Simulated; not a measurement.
# FCe2O2, r2SCAN +U: a self-consistent calculation at fixed positions

Program: an electronic-structure code (development build), plane waves with its own PAW datasets. The cell is a known structure type with other elements put in, at an estimated volume. It was generated, and needn't be a real material.

## Input

Lengths are in Å, energies in eV and positions fractional. Keys for the starting density, mixing and convergence are left out.

```yaml
crystal:
  lattice:
    - [0.0, 3.819115, 0.0]
    - [3.819115, 0.0, 0.0]
    - [1.909558, 1.909558, -6.053539]
  atoms:
    - { symbol: F, position: [0.0, 0.0, 0.0] }
    - { symbol: Ce, position: [0.344, 0.344, 0.312] }
    - { symbol: Ce, position: [0.656, 0.656, 0.688] }
    - { symbol: O, position: [0.25, 0.75, 0.5] }
    - { symbol: O, position: [0.75, 0.25, 0.5] }
kpoints:
  mp_grid: { grid: [5, 5, 3], shift: [0.5, 0.5, 0.0] }
magnetization:
  spin_polarized: false
scf:
  occupations: { method: fermi_dirac }
hamiltonian:
  pseudopotentials: { kind: paw }
  xc: r2scan
  hubbard:
    projectors: all-electron-ortho-atomic
    sites: [{ species: Ce, l: f, u: 7.57, j: 0.93 }]
basis:
  ecutwfc: 500
```

## Result

- Free energy: -15127.8221 eV per cell, -3025.5644 eV per atom (its zero depends on the PAW datasets)
- Energy extrapolated to zero smearing: -15127.6997 eV per cell
- Valence electrons: 43
- k-points at the start of the run: 24
- Spin: not polarised

Electrons near each atom are the smooth valence density's integral over a sphere (radii in Å: F 0.96, Ce 1.40, O 0.95). The spheres may overlap, only waves up to 11 Å⁻¹ are summed, and the values aren't ionic charges.

| Atom | Electrons |
|---|---|
| F 1 | 6.64 |
| Ce 2 | 9.59 |
| Ce 3 | 9.59 |
| O 4 | 5.89 |
| O 5 | 5.89 |

Eigenvalues of the Hubbard occupation matrices (for one spin):

- Ce 2 4f: 0.01 0.01 0.01 0.01 0.01 0.02 0.51
- Ce 3 4f: 0.01 0.01 0.01 0.01 0.01 0.02 0.51

Long-wave Fourier components of the smooth valence density, as its integral over the cell times exp(-iG·r), in electrons:

| h k l | d, Å | Re | Im |
|---|---|---|---|
| 0 0 1 | 6.053 | -11.6 | 0.00 |
| 0 1 1 | 3.642 | -0.73 | 0.00 |
| 1 0 1 | 3.642 | -0.73 | 0.00 |
| 0 1 0 | 3.642 | -0.75 | 0.00 |
| 1 0 0 | 3.642 | -0.75 | 0.00 |
| 0 0 2 | 3.027 | 8.19 | 0.00 |
| 0 1 2 | 2.774 | 13.2 | 0.00 |
| 0 1 -1 | 2.774 | 13.1 | 0.00 |
| 1 0 2 | 2.774 | 13.2 | 0.00 |
| 1 0 -1 | 2.774 | 13.1 | 0.00 |
| 1 1 1 | 2.700 | 4.47 | 0.00 |
| 1 -1 0 | 2.700 | 4.48 | 0.00 |
| 1 1 0 | 2.466 | 10.4 | 0.00 |
| 1 -1 1 | 2.466 | 10.5 | 0.00 |

This state isn't known to be the ground state.
